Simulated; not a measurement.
# Ni4Nb4P8, PBE: a self-consistent calculation at fixed positions

Program: an electronic-structure code (development build), plane waves with its own PAW datasets. The cell is strained, with displaced atoms. It was generated, and needn't be a real material.

## Input

Lengths are in Å, energies in eV and positions fractional. Keys for the starting density, mixing and convergence are left out.

```yaml
crystal:
  lattice:
    - [5.37846, -0.027208, -0.038594]
    - [-0.016822, 3.326453, 0.027065]
    - [-0.086681, 0.098318, 12.313147]
  atoms:
    - { symbol: Ni, position: [0.011348, 0.209586, 0.41131] }
    - { symbol: Ni, position: [0.516264, 0.622343, 0.927767] }
    - { symbol: Ni, position: [0.521877, 0.248484, 0.102087] }
    - { symbol: Ni, position: [0.950954, 0.74488, 0.584116] }
    - { symbol: Nb, position: [0.039513, 0.156867, 0.14869] }
    - { symbol: Nb, position: [0.460508, 0.798751, 0.684244] }
    - { symbol: Nb, position: [0.466553, 0.209789, 0.351089] }
    - { symbol: Nb, position: [0.987421, 0.784494, 0.843149] }
    - { symbol: P, position: [0.173933, 0.297679, 0.941595] }
    - { symbol: P, position: [0.282002, 0.773706, 0.438588] }
    - { symbol: P, position: [0.69179, 0.228347, 0.547721] }
    - { symbol: P, position: [0.777211, 0.736247, 0.058251] }
    - { symbol: P, position: [0.150726, 0.233201, 0.696903] }
    - { symbol: P, position: [0.382573, 0.852488, 0.199305] }
    - { symbol: P, position: [0.617987, 0.28105, 0.818965] }
    - { symbol: P, position: [0.890446, 0.862908, 0.306905] }
kpoints:
  mp_grid: { grid: [4, 5, 2], shift: [0.5, 0.5, 0.5] }
magnetization:
  spin_polarized: false
scf:
  occupations: { method: fermi_dirac }
  lower_state_search: "off"
hamiltonian:
  pseudopotentials: { kind: paw }
  xc: pbe
basis:
  ecutwfc: 420
```

## Result

- Free energy: -47615.3403 eV per cell, -2975.9588 eV per atom (its zero depends on the PAW datasets)
- Energy extrapolated to zero smearing: -47615.2273 eV per cell
- Valence electrons: 164
- k-points at the start of the run: 20
- Spin: not polarised

Electrons near each atom are the smooth valence density's integral over a sphere (radii in Å: Ni 1.38, Nb 1.40, P 1.39). The spheres may overlap, only waves up to 11 Å⁻¹ are summed, and the values aren't ionic charges.

| Atom | Electrons |
|---|---|
| Ni 1 | 18.68 |
| Ni 2 | 18.66 |
| Ni 3 | 18.55 |
| Ni 4 | 18.05 |
| Nb 5 | 11.93 |
| Nb 6 | 11.74 |
| Nb 7 | 12.09 |
| Nb 8 | 11.78 |
| P 9 | 5.23 |
| P 10 | 5.63 |
| P 11 | 4.87 |
| P 12 | 5.28 |
| P 13 | 5.15 |
| P 14 | 5.79 |
| P 15 | 5.65 |
| P 16 | 5.54 |

Long-wave Fourier components of the smooth valence density, as its integral over the cell times exp(-iG·r), in electrons:

| h k l | d, Å | Re | Im |
|---|---|---|---|
| 0 0 1 | 12.311 | 1.87 | -2.05 |
| 0 0 2 | 6.155 | 12.6 | 0.96 |
| 1 0 0 | 5.378 | -0.58 | 0.74 |
| 1 0 -1 | 4.954 | -28.4 | 0.90 |
| 1 0 1 | 4.903 | -36.6 | 3.03 |
| 0 0 3 | 4.104 | -1.21 | -6.24 |
| 1 0 -2 | 4.079 | -2.25 | 4.75 |
| 1 0 2 | 4.022 | 7.91 | 9.15 |
| 0 1 0 | 3.326 | 5.67 | -3.85 |
| 1 0 -3 | 3.285 | -10.8 | -5.88 |
| 1 0 3 | 3.240 | -24.6 | -0.63 |
| 0 1 1 | 3.224 | -52.4 | -12.5 |
| 0 1 -1 | 3.198 | 28.3 | 9.52 |
| 0 0 4 | 3.078 | -45.5 | 7.05 |

This state isn't known to be the ground state.
